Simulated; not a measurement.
# Ba2In4Ni2, r2SCAN: a self-consistent calculation at fixed positions

Program: an electronic-structure code (development build), plane waves with its own PAW datasets. The cell is a known structure type with other elements put in, then strained and with its atoms displaced. It was generated, and needn't be a real material.

## Input

Lengths are in Å, energies in eV and positions fractional. Keys for the starting density, mixing and convergence are left out.

```yaml
crystal:
  lattice:
    - [4.346532, -0.022169, 0.040304]
    - [2.202054, -5.659583, 0.043436]
    - [-0.07328, 0.032602, -8.09385]
  atoms:
    - { symbol: Ba, position: [0.061239, 0.913214, 0.728469] }
    - { symbol: Ba, position: [0.959126, 0.107823, 0.26024] }
    - { symbol: In, position: [0.354528, 0.305358, 0.953514] }
    - { symbol: In, position: [0.678684, 0.700978, 0.423199] }
    - { symbol: In, position: [0.641512, 0.681571, 0.06692] }
    - { symbol: In, position: [0.291561, 0.366832, 0.542013] }
    - { symbol: Ni, position: [0.802951, 0.455487, 0.743718] }
    - { symbol: Ni, position: [0.215586, 0.544302, 0.2463] }
kpoints:
  mp_grid: { grid: [5, 3, 3], shift: [0.0, 0.5, 0.0] }
magnetization:
  spin_polarized: false
scf:
  occupations: { method: fermi_dirac, width: 0.0875 }
  lower_state_search: "off"
hamiltonian:
  pseudopotentials: { kind: paw }
  xc: r2scan
basis:
  ecutwfc: 500
```

## Result

- Free energy: -46069.1731 eV per cell, -5758.6466 eV per atom (its zero depends on the PAW datasets)
- Energy extrapolated to zero smearing: -46069.1093 eV per cell
- Valence electrons: 108
- k-points at the start of the run: 23
- Spin: not polarised

Electrons near each atom are the smooth valence density's integral over a sphere (radii in Å: Ba 1.40, In 1.40, Ni 1.38). The spheres may overlap, only waves up to 11 Å⁻¹ are summed, and the values aren't ionic charges.

| Atom | Electrons |
|---|---|
| Ba 1 | 7.40 |
| Ba 2 | 7.44 |
| In 3 | 11.47 |
| In 4 | 11.60 |
| In 5 | 11.51 |
| In 6 | 11.59 |
| Ni 7 | 17.44 |
| Ni 8 | 17.62 |

Long-wave Fourier components of the smooth valence density, as its integral over the cell times exp(-iG·r), in electrons:

| h k l | d, Å | Re | Im |
|---|---|---|---|
| 0 0 1 | 8.093 | -1.72 | -3.94 |
| 0 1 0 | 5.648 | -39.3 | 1.17 |
| 0 1 -1 | 4.649 | -13.5 | -2.71 |
| 0 1 1 | 4.614 | 16.1 | -1.10 |
| 1 1 0 | 4.070 | -11.2 | -0.36 |
| 0 0 2 | 4.046 | -13.4 | -1.48 |
| 1 0 0 | 4.042 | -0.02 | -1.90 |
| 1 1 -1 | 3.665 | -15.5 | -1.48 |
| 1 0 -1 | 3.637 | 9.35 | -3.33 |
| 1 1 1 | 3.607 | 18.4 | -0.38 |
| 1 0 1 | 3.596 | -20.5 | 3.33 |
| 0 1 -2 | 3.302 | 9.26 | -4.68 |
| 0 1 2 | 3.277 | 11.4 | 1.25 |
| 1 1 -2 | 2.899 | -16.9 | 6.58 |

This state isn't known to be the ground state.
